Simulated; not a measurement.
# CoIr2Na, PBE with spin-orbit coupling: a self-consistent calculation at fixed positions

Program: an electronic-structure code (development build), plane waves with its own PAW datasets. The cell is a known structure type with other elements put in, at an estimated volume. It was generated, and needn't be a real material.

## Input

Lengths are in Å, energies in eV and positions fractional. Keys for the starting density, mixing and convergence are left out.

```yaml
crystal:
  lattice:
    - [1.546599, 2.678786, 0.0]
    - [-1.546599, 2.678786, 0.0]
    - [0.0, -1.785854, 6.47729]
  atoms:
    - { symbol: Co, position: [0.0, 0.0, 0.0], spin: 3, spin_axis: [-0.52837, 0.5765, -0.62328] }
    - { symbol: Ir, position: [0.61, 0.61, 0.83], spin: 1, spin_axis: [-0.52837, 0.5765, -0.62328] }
    - { symbol: Na, position: [0.83, 0.83, 0.49] }
    - { symbol: Ir, position: [0.4, 0.4, 0.2], spin: 1, spin_axis: [-0.52837, 0.5765, -0.62328] }
kpoints:
  mp_grid: { grid: [7, 7, 3], shift: [0.5, 0.5, 0.5] }
magnetization:
  noncollinear: true
  spin_orbit: true
scf:
  occupations: { method: gaussian, width: 0.166 }
hamiltonian:
  pseudopotentials: { kind: paw_fr }
  xc: pbe
basis:
  ecutwfc: 420
```

## Result

- Free energy: -30540.3004 eV per cell, -7635.0751 eV per atom (its zero depends on the PAW datasets)
- Energy extrapolated to zero smearing: -30540.2733 eV per cell
- Valence electrons: 60
- k-points at the start of the run: 147
- Spin: spinor wavefunctions
- Total spin moment of the cell: about (0.0, 0.2, 1.5) μB

Electrons near each atom are the smooth valence density's integral over a sphere (radii in Å: Co 1.39, Ir 1.40, Na 1.40). The spheres may overlap, only waves up to 11 Å⁻¹ are summed, and the values aren't ionic charges. The spin moments are the program's own, under a smooth weight round each atom that overlaps its neighbours', so an atom can show some of a neighbour's spin and they needn't add up to the total.

| Atom | Electrons | Spin moment (x, y, z), μB |
|---|---|---|
| Co 1 | 19.42 | 0.00, 0.11, 0.93 |
| Ir 2 | 16.75 | 0.00, 0.04, 0.31 |
| Na 3 | 8.86 | 0.00, 0.00, 0.01 |
| Ir 4 | 16.44 | 0.00, 0.03, 0.22 |

Long-wave Fourier components of the smooth valence density, as its integral over the cell times exp(-iG·r), in electrons:

| h k l | d, Å | Re | Im |
|---|---|---|---|
| 0 0 1 | 6.477 | 19.4 | -1.66 |
| 0 0 2 | 3.239 | 5.59 | 3.60 |
| 0 1 0 | 2.654 | 1.02 | 5.95 |
| 1 0 0 | 2.654 | 1.02 | 5.95 |
| 1 1 -1 | 2.654 | 1.01 | -5.95 |
| 0 1 -1 | 2.582 | 12.5 | -5.00 |
| 1 0 -1 | 2.582 | 12.5 | -5.00 |
| 1 1 0 | 2.582 | 12.5 | 5.00 |
| 0 1 1 | 2.346 | -4.60 | -3.68 |
| 1 0 1 | 2.346 | -4.60 | -3.68 |
| 1 1 -2 | 2.346 | -4.60 | 3.68 |
| 0 1 -2 | 2.206 | 26.8 | 6.67 |
| 1 0 -2 | 2.206 | 26.8 | 6.67 |
| 1 1 1 | 2.206 | 26.8 | -6.67 |

This state isn't known to be the ground state.
